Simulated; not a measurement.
# F2Cu4, PBEsol: a self-consistent calculation at fixed positions

Program: an electronic-structure code (development build), plane waves with its own PAW datasets. The cell is a known structure type with other elements put in, at an estimated volume. It was generated, and needn't be a real material.

## Input

Lengths are in Å, energies in eV and positions fractional. Keys for the starting density, mixing and convergence are left out.

```yaml
crystal:
  lattice:
    - [4.38296746, 0.0, 0.0]
    - [0.0, 4.38296746, 0.0]
    - [0.0, 0.0, 4.38296746]
  atoms:
    - { symbol: F, position: [0.0, 0.0, 0.0] }
    - { symbol: F, position: [0.5, 0.5, 0.5] }
    - { symbol: Cu, position: [0.25, 0.25, 0.25] }
    - { symbol: Cu, position: [0.25, 0.75, 0.75] }
    - { symbol: Cu, position: [0.75, 0.75, 0.25] }
    - { symbol: Cu, position: [0.75, 0.25, 0.75] }
kpoints:
  mp_grid: { grid: [4, 4, 4], shift: [0.5, 0.5, 0.5] }
magnetization:
  spin_polarized: false
scf:
  occupations: { method: fermi_dirac }
  lower_state_search: "off"
hamiltonian:
  pseudopotentials: { kind: paw }
  xc: pbesol
basis:
  ecutwfc: 420
```

## Result

- Free energy: -27949.7183 eV per cell, -4658.2864 eV per atom (its zero depends on the PAW datasets)
- Energy extrapolated to zero smearing: -27949.6857 eV per cell
- Valence electrons: 90
- k-points at the start of the run: 4
- Spin: not polarised

Electrons near each atom are the smooth valence density's integral over a sphere (radii in Å: F 0.96, Cu 1.40). The spheres may overlap, only waves up to 11 Å⁻¹ are summed, and the values aren't ionic charges.

| Atom | Electrons |
|---|---|
| F 1 | 6.78 |
| F 2 | 6.78 |
| Cu 3 | 18.61 |
| Cu 4 | 18.61 |
| Cu 5 | 18.61 |
| Cu 6 | 18.61 |

Long-wave Fourier components of the smooth valence density, as its integral over the cell times exp(-iG·r), in electrons:

| h k l | d, Å | Re | Im |
|---|---|---|---|
| 0 1 1 | 3.099 | 10.8 | 0.00 |
| 0 1 -1 | 3.099 | 10.8 | 0.00 |
| 1 0 1 | 3.099 | 10.8 | 0.00 |
| 1 0 -1 | 3.099 | 10.8 | 0.00 |
| 1 1 0 | 3.099 | 10.8 | 0.00 |
| 1 -1 0 | 3.099 | 10.8 | 0.00 |
| 1 1 1 | 2.530 | 0.00 | 53.4 |
| 1 1 -1 | 2.530 | 0.00 | -53.4 |
| 1 -1 1 | 2.530 | 0.00 | -53.4 |
| 1 -1 -1 | 2.530 | 0.00 | 53.4 |
| 0 0 2 | 2.192 | -40.3 | 0.00 |
| 0 2 0 | 2.192 | -40.3 | 0.00 |
| 2 0 0 | 2.192 | -40.3 | 0.00 |
| 1 1 2 | 1.789 | 6.96 | 0.00 |

This state isn't known to be the ground state.
